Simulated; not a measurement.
# Cs2AuCl6Na, a composed functional: a self-consistent calculation at fixed positions

Program: an electronic-structure code (development build), plane waves with its own PAW datasets. The cell is a known structure type with other elements put in, at an estimated volume. It was generated, and needn't be a real material.

## Input

Lengths are in Å, energies in eV and positions fractional. Keys for the starting density, mixing and convergence are left out.

```yaml
crystal:
  lattice:
    - [0.0, 5.331409, 5.331409]
    - [5.331409, 0.0, 5.331409]
    - [5.331409, 5.331409, 0.0]
  atoms:
    - { symbol: Cs, position: [0.25, 0.25, 0.25] }
    - { symbol: Cs, position: [0.75, 0.75, 0.75] }
    - { symbol: Au, position: [0.0, 0.0, 0.0] }
    - { symbol: Cl, position: [0.7561, 0.2439, 0.2439] }
    - { symbol: Cl, position: [0.2439, 0.7561, 0.2439] }
    - { symbol: Cl, position: [0.2439, 0.7561, 0.7561] }
    - { symbol: Cl, position: [0.7561, 0.2439, 0.7561] }
    - { symbol: Cl, position: [0.2439, 0.2439, 0.7561] }
    - { symbol: Cl, position: [0.7561, 0.7561, 0.2439] }
    - { symbol: Na, position: [0.5, 0.5, 0.5] }
kpoints:
  mp_grid: { grid: [2, 2, 2], shift: [0, 0, 0] }
magnetization:
  spin_polarized: false
scf:
  occupations: { method: fermi_dirac }
hamiltonian:
  pseudopotentials: { kind: paw }
  xc: { preset: r2scan0, exx: 0.071 }
basis:
  ecutwfc: 500
```

## Result

The hybrid ran on the mesh above. Its free energy and density were then corrected to a 3×3×3 mesh, by adding the change that an r2SCAN run showed between the two meshes.

- Free energy: -32538.2832 eV per cell, -3253.8283 eV per atom (its zero depends on the PAW datasets)
- Valence electrons: 88
- k-points at the start of the run: 3
- Spin: not polarised

Electrons near each atom are the smooth valence density's integral over a sphere (radii in Å: Cs 1.40, Au 1.40, Cl 1.28, Na 1.40). The spheres may overlap, only waves up to 11 Å⁻¹ are summed, and the values aren't ionic charges.

| Atom | Electrons |
|---|---|
| Cs 1 | 6.67 |
| Cs 2 | 6.67 |
| Au 3 | 17.52 |
| Cl 4 | 6.16 |
| Cl 5 | 6.16 |
| Cl 6 | 6.16 |
| Cl 7 | 6.16 |
| Cl 8 | 6.16 |
| Cl 9 | 6.16 |
| Na 10 | 8.29 |

Long-wave Fourier components of the smooth valence density, as its integral over the cell times exp(-iG·r), in electrons:

| h k l | d, Å | Re | Im |
|---|---|---|---|
| 0 0 1 | 6.156 | 9.90 | 0.00 |
| 0 1 0 | 6.156 | 9.90 | 0.00 |
| 1 0 0 | 6.156 | 9.90 | 0.00 |
| 1 1 1 | 6.156 | 9.90 | 0.00 |
| 0 1 1 | 5.331 | 23.0 | 0.00 |
| 1 0 1 | 5.331 | 23.0 | 0.00 |
| 1 1 0 | 5.331 | 23.0 | 0.00 |
| 0 1 -1 | 3.770 | 20.3 | 0.00 |
| 1 0 -1 | 3.770 | 20.3 | 0.00 |
| 1 1 2 | 3.770 | 20.3 | 0.00 |
| 1 2 1 | 3.770 | 20.3 | 0.00 |
| 1 -1 0 | 3.770 | 20.3 | 0.00 |
| 2 1 1 | 3.770 | 20.3 | 0.00 |
| 0 1 2 | 3.215 | 5.17 | 0.00 |

This state isn't known to be the ground state.
